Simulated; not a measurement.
# Na2C2N4In2Tl2S4, r2SCAN: a self-consistent calculation at fixed positions

Program: an electronic-structure code (development build), plane waves with its own PAW datasets. The cell is a stack of two films. It was generated, and needn't be a real material.

## Input

Lengths are in Å, energies in eV and positions fractional. Keys for the starting density, mixing and convergence are left out.

```yaml
crystal:
  lattice:
    - [3.61069, 0.080235, -0.037431]
    - [-1.889697, -3.951596, 0.008663]
    - [-0.203936, 0.052093, 21.570453]
  atoms:
    - { symbol: Na, position: [0.883791, 0.841989, 0.094753] }
    - { symbol: Na, position: [0.454398, 0.971771, 0.275367] }
    - { symbol: C, position: [0.538216, 0.23347, 0.004947] }
    - { symbol: C, position: [0.18084, 0.420242, 0.183586] }
    - { symbol: "N", position: [0.419679, 0.882861, 0.036778] }
    - { symbol: "N", position: [0.976587, 0.000497, 0.208188] }
    - { symbol: "N", position: [0.309924, 0.764319, 0.162741] }
    - { symbol: "N", position: [0.965446, 0.920119, 0.33463] }
    - { symbol: In, position: [0.47438, 0.395863, 0.458638] }
    - { symbol: In, position: [0.119816, 0.755193, 0.773856] }
    - { symbol: Tl, position: [0.788715, 0.078181, 0.619471] }
    - { symbol: Tl, position: [0.457255, 0.421654, 0.921765] }
    - { symbol: S, position: [0.125402, 0.748417, 0.522113] }
    - { symbol: S, position: [0.825719, 0.097586, 0.824334] }
    - { symbol: S, position: [0.807887, 0.105713, 0.402225] }
    - { symbol: S, position: [0.446346, 0.418714, 0.707461] }
kpoints:
  mp_grid: { grid: [6, 5, 1], shift: [0.0, 0.5, 0.0] }
magnetization:
  spin_polarized: false
scf:
  occupations: { method: fermi_dirac }
  lower_state_search: "off"
hamiltonian:
  pseudopotentials: { kind: paw }
  xc: r2scan
basis:
  ecutwfc: 500
```

## Result

- Free energy: -42772.9746 eV per cell, -2673.3109 eV per atom (its zero depends on the PAW datasets)
- Energy extrapolated to zero smearing: -42772.8847 eV per cell
- Valence electrons: 122
- k-points at the start of the run: 16
- Spin: not polarised

Electrons near each atom are the smooth valence density's integral over a sphere (radii in Å: Na 1.40, C 1.06, N 1.02, In 1.40, Tl 1.40, S 1.32). The spheres may overlap, only waves up to 11 Å⁻¹ are summed, and the values aren't ionic charges.

| Atom | Electrons |
|---|---|
| Na 1 | 8.56 |
| Na 2 | 8.58 |
| C 3 | 3.60 |
| C 4 | 3.71 |
| N 5 | 4.62 |
| N 6 | 4.43 |
| N 7 | 4.75 |
| N 8 | 4.51 |
| In 9 | 11.45 |
| In 10 | 11.40 |
| Tl 11 | 11.21 |
| Tl 12 | 11.39 |
| S 13 | 5.29 |
| S 14 | 5.39 |
| S 15 | 5.46 |
| S 16 | 5.32 |

Long-wave Fourier components of the smooth valence density, as its integral over the cell times exp(-iG·r), in electrons:

| h k l | d, Å | Re | Im |
|---|---|---|---|
| 0 0 1 | 21.567 | -0.42 | 0.54 |
| 0 0 2 | 10.784 | -2.58 | 0.02 |
| 0 0 3 | 7.189 | -7.08 | -5.80 |
| 0 0 4 | 5.392 | 4.67 | 3.94 |
| 0 0 5 | 4.313 | 2.09 | -4.15 |
| 0 1 0 | 3.909 | 15.5 | 4.79 |
| 0 1 -1 | 3.850 | -6.87 | 22.2 |
| 0 1 1 | 3.842 | 3.67 | -4.44 |
| 0 1 -2 | 3.681 | -24.3 | -0.43 |
| 0 1 2 | 3.668 | -3.98 | -21.6 |
| 0 0 6 | 3.595 | -9.78 | 18.0 |
| 0 1 -3 | 3.442 | -1.29 | -12.0 |
| 0 1 3 | 3.426 | 23.8 | -2.98 |
| 1 -1 0 | 3.332 | 6.15 | -2.05 |

This state isn't known to be the ground state.
